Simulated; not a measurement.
# NaCrSe2, PBE: a self-consistent calculation at fixed positions

Program: an electronic-structure code (development build), plane waves with its own PAW datasets. The cell is strained, with displaced atoms. It was generated, and needn't be a real material.

## Input

Lengths are in Å, energies in eV and positions fractional. Keys for the starting density, mixing and convergence are left out.

```yaml
crystal:
  lattice:
    - [1.968126, 3.227893, 0.003816]
    - [-1.849873, 3.15962, 0.069259]
    - [-0.157697, -2.052918, 6.70552]
  atoms:
    - { symbol: Na, position: [0.517515, 0.401764, 0.494957] }
    - { symbol: Cr, position: [0.987844, 0.971473, 0.018474] }
    - { symbol: Se, position: [0.33863, 0.200161, 0.822947] }
    - { symbol: Se, position: [0.701433, 0.8489, 0.209878] }
kpoints:
  mp_grid: { grid: [6, 6, 3], shift: [0.0, 0.5, 0.0] }
magnetization:
  spin_polarized: false
scf:
  occupations: { method: fermi_dirac }
  lower_state_search: "off"
hamiltonian:
  pseudopotentials: { kind: paw }
  xc: pbe
basis:
  ecutwfc: 420
```

## Result

- Free energy: -15803.1550 eV per cell, -3950.7888 eV per atom (its zero depends on the PAW datasets)
- Energy extrapolated to zero smearing: -15803.0663 eV per cell
- Valence electrons: 55
- k-points at the start of the run: 54
- Spin: not polarised

Electrons near each atom are the smooth valence density's integral over a sphere (radii in Å: Na 1.40, Cr 1.40, Se 1.40). The spheres may overlap, only waves up to 11 Å⁻¹ are summed, and the values aren't ionic charges.

| Atom | Electrons |
|---|---|
| Na 1 | 8.35 |
| Cr 2 | 13.59 |
| Se 3 | 15.14 |
| Se 4 | 15.30 |

Long-wave Fourier components of the smooth valence density, as the integral over the cell of the density times exp(-iG·r), in electrons:

| h k l | d, Å | Re | Im |
|---|---|---|---|
| 0 0 1 | 6.726 | 14.6 | -2.78 |
| 0 0 2 | 3.363 | -0.74 | 1.77 |
| 1 0 0 | 3.275 | -6.49 | 2.75 |
| 0 1 0 | 3.203 | 14.2 | -3.77 |
| 1 0 -1 | 3.179 | -6.31 | 1.46 |
| 1 1 -1 | 3.141 | -5.45 | 1.93 |
| 1 1 0 | 3.064 | -6.21 | 11.9 |
| 0 1 -1 | 3.033 | -0.34 | 7.26 |
| 0 1 1 | 2.768 | 33.8 | -0.77 |
| 1 0 1 | 2.755 | 29.3 | -4.11 |
| 1 1 -2 | 2.669 | 27.9 | 5.70 |
| 1 0 -2 | 2.591 | -3.46 | 3.24 |
| 1 1 1 | 2.533 | -2.66 | 0.29 |
| 0 1 -2 | 2.468 | -15.1 | -0.84 |

This state isn't known to be the ground state. Spin polarisation was switched off, and a magnetic state may lie much lower.
